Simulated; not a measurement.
# TbO2, a composed functional: a self-consistent calculation at fixed positions

Program: an electronic-structure code (development build), plane waves with its own PAW datasets. The cell is a known structure type with other elements put in, at an estimated volume. It was generated, and needn't be a real material.

## Input

Lengths are in Å, energies in eV and positions fractional. Keys for the starting density, mixing and convergence are left out.

```yaml
crystal:
  lattice:
    - [0.0, 2.759877, 2.759877]
    - [2.759877, 0.0, 2.759877]
    - [2.759877, 2.759877, 0.0]
  atoms:
    - { symbol: Tb, position: [0.0, 0.0, 0.0] }
    - { symbol: O, position: [0.25, 0.25, 0.25] }
    - { symbol: O, position: [0.75, 0.75, 0.75] }
kpoints:
  mp_grid: { grid: [6, 6, 6], shift: [0.0, 0.0, 0.0] }
magnetization:
  spin_polarized: false
scf:
  occupations: { method: fermi_dirac }
hamiltonian:
  pseudopotentials: { kind: paw }
  xc: { exchange: r2scan, correlation: pbesol }
basis:
  ecutwfc: 500
```

## Result

- Free energy: -11106.0016 eV per cell, -3702.0005 eV per atom (its zero depends on the PAW datasets)
- Energy extrapolated to zero smearing: -11105.9241 eV per cell
- Valence electrons: 31
- k-points at the start of the run: 112 (the crystal's symmetry wasn't imposed)
- Spin: not polarised

Electrons near each atom are the smooth valence density's integral over a sphere (radii in Å: Tb 1.40, O 0.95). The spheres may overlap, only waves up to 11 Å⁻¹ are summed, and the values aren't ionic charges.

| Atom | Electrons |
|---|---|
| Tb 1 | 16.68 |
| O 2 | 5.62 |
| O 3 | 5.62 |

Long-wave Fourier components of the smooth valence density, as its integral over the cell times exp(-iG·r), in electrons:

| h k l | d, Å | Re | Im |
|---|---|---|---|
| 0 0 1 | 3.187 | 12.0 | 0.00 |
| 0 1 0 | 3.187 | 12.0 | 0.00 |
| 1 0 0 | 3.187 | 12.0 | 0.00 |
| 1 1 1 | 3.187 | 12.0 | 0.00 |
| 0 1 1 | 2.760 | 2.20 | 0.00 |
| 1 0 1 | 2.760 | 2.20 | 0.00 |
| 1 1 0 | 2.760 | 2.17 | 0.00 |
| 0 1 -1 | 1.952 | 13.2 | 0.00 |
| 1 0 -1 | 1.952 | 13.2 | 0.00 |
| 1 1 2 | 1.952 | 13.1 | 0.00 |
| 1 2 1 | 1.952 | 13.2 | 0.00 |
| 1 -1 0 | 1.952 | 13.2 | 0.00 |
| 2 1 1 | 1.952 | 13.2 | 0.00 |
| 0 1 2 | 1.664 | 5.66 | 0.00 |

This state isn't known to be the ground state.
